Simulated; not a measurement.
# Mn2Sn2Ir2, a composed functional: a self-consistent calculation at fixed positions

Program: an electronic-structure code (development build), plane waves with its own PAW datasets. The cell is strained, with displaced atoms. It was generated, and needn't be a real material.

## Input

Lengths are in Å, energies in eV and positions fractional. Keys for the starting density, mixing and convergence are left out.

```yaml
crystal:
  lattice:
    - [-3.016688, 0.012163, 3.068861]
    - [3.07421, -0.017563, 3.126383]
    - [-0.029726, 6.095072, -0.0054]
  atoms:
    - { symbol: Mn, position: [0.001395, 0.984848, 0.999723] }
    - { symbol: Mn, position: [0.504501, 0.506773, 0.51255] }
    - { symbol: Sn, position: [0.00824, 0.495534, 0.251044] }
    - { symbol: Sn, position: [0.497572, 0.979692, 0.731838] }
    - { symbol: Ir, position: [0.00655, 0.998754, 0.495366] }
    - { symbol: Ir, position: [0.491994, 0.495934, 0.994322] }
kpoints:
  mp_grid: { grid: [4, 4, 3], shift: [0.5, 0.0, 0.5] }
magnetization:
  spin_polarized: false
scf:
  occupations: { method: methfessel_paxton, width: 0.2555 }
  lower_state_search: "off"
hamiltonian:
  pseudopotentials: { kind: paw }
  xc: { exchange: rpbe, correlation: pbe }
basis:
  ecutwfc: 420
```

## Result

- Free energy: -43765.1496 eV per cell, -7294.1916 eV per atom (its zero depends on the PAW datasets)
- Energy extrapolated to zero smearing: -43765.1324 eV per cell
- Valence electrons: 92
- k-points at the start of the run: 24
- Spin: not polarised

Electrons near each atom are the smooth valence density's integral over a sphere (radii in Å: Mn 1.40, Sn 1.40, Ir 1.40). The spheres may overlap, only waves up to 11 Å⁻¹ are summed, and the values aren't ionic charges.

| Atom | Electrons |
|---|---|
| Mn 1 | 14.24 |
| Mn 2 | 14.37 |
| Sn 3 | 12.63 |
| Sn 4 | 12.70 |
| Ir 5 | 15.95 |
| Ir 6 | 15.86 |

Long-wave Fourier components of the smooth valence density, as the integral over the cell of the density times exp(-iG·r), in electrons:

| h k l | d, Å | Re | Im |
|---|---|---|---|
| 0 0 1 | 6.095 | -1.42 | 1.11 |
| 0 1 0 | 4.384 | -0.12 | 2.54 |
| 1 0 0 | 4.303 | -0.02 | -1.66 |
| 0 1 -1 | 3.573 | 0.10 | -16.7 |
| 0 1 1 | 3.545 | -2.78 | 16.8 |
| 1 0 1 | 3.525 | 0.44 | -20.4 |
| 1 0 -1 | 3.506 | 1.17 | 19.3 |
| 1 1 0 | 3.097 | 24.8 | -0.41 |
| 0 0 2 | 3.047 | 24.6 | -2.09 |
| 1 -1 0 | 3.045 | 24.5 | 0.43 |
| 1 1 -1 | 2.763 | -0.42 | 1.69 |
| 1 1 1 | 2.759 | 2.18 | 3.65 |
| 1 -1 1 | 2.735 | 0.58 | 0.34 |
| 1 -1 -1 | 2.713 | 1.14 | -1.51 |

This state isn't known to be the ground state. Spin polarisation was switched off, and a magnetic state may lie much lower.
